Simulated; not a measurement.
# I2CH2, r2SCANh: a self-consistent calculation at fixed positions

Program: an electronic-structure code (development build), plane waves with its own PAW datasets. The cell is strained, with displaced atoms. It was generated, and needn't be a real material.

## Input

Lengths are in Å, energies in eV and positions fractional. Keys for the starting density, mixing and convergence are left out.

```yaml
crystal:
  lattice:
    - [-3.670646, -0.053021, 2.411836]
    - [3.766665, 0.071095, 2.560264]
    - [0.158016, 6.625873, 2.510814]
  atoms:
    - { symbol: I, position: [0.129529, 0.131796, 0.240268] }
    - { symbol: I, position: [0.381118, 0.378637, 0.726805] }
    - { symbol: C, position: [0.974457, 0.993064, 0.986063] }
    - { symbol: H, position: [0.768985, 0.972459, 0.999841] }
    - { symbol: H, position: [0.963191, 0.76089, 0.011344] }
kpoints:
  mp_grid: { grid: [3, 3, 2], shift: [0, 0, 0] }
magnetization:
  spin_polarized: false
scf:
  occupations: { method: fermi_dirac, width: 0.0304 }
hamiltonian:
  pseudopotentials: { kind: paw }
  xc: r2scanh
basis:
  ecutwfc: 500
```

## Result

The hybrid ran on the mesh above. Its free energy and density were then corrected to a 5×5×3 mesh, by adding the change that an r2SCAN run showed between the two meshes.

- Free energy: -15337.5437 eV per cell, -3067.5087 eV per atom (its zero depends on the PAW datasets)
- Valence electrons: 40
- k-points at the start of the run: 10
- Spin: not polarised

Electrons near each atom are the smooth valence density's integral over a sphere (radii in Å: I 1.40, C 1.06, H 0.66). The spheres may overlap, only waves up to 11 Å⁻¹ are summed, and the values aren't ionic charges.

| Atom | Electrons |
|---|---|
| I 1 | 15.11 |
| I 2 | 15.10 |
| C 3 | 4.47 |
| H 4 | 1.24 |
| H 5 | 0.98 |

Long-wave Fourier components of the smooth valence density, as its integral over the cell times exp(-iG·r), in electrons:

| h k l | d, Å | Re | Im |
|---|---|---|---|
| 0 0 1 | 6.614 | 4.01 | 0.11 |
| 0 1 1 | 4.037 | 4.89 | -15.3 |
| 0 1 0 | 3.982 | 3.12 | -16.6 |
| 1 0 0 | 3.893 | 3.05 | -15.7 |
| 1 0 1 | 3.865 | 4.69 | -14.9 |
| 1 -1 0 | 3.715 | 26.7 | 0.33 |
| 0 0 2 | 3.307 | -17.5 | -4.14 |
| 1 -1 -1 | 3.286 | 1.87 | 0.23 |
| 1 -1 1 | 3.194 | 2.32 | 0.42 |
| 0 1 2 | 3.081 | 0.25 | 17.0 |
| 0 1 -1 | 3.008 | 4.90 | 15.3 |
| 1 0 -1 | 3.005 | 4.95 | 15.9 |
| 1 0 2 | 2.967 | 0.13 | 16.5 |
| 1 -1 -2 | 2.512 | -14.2 | 3.46 |

This state isn't known to be the ground state.
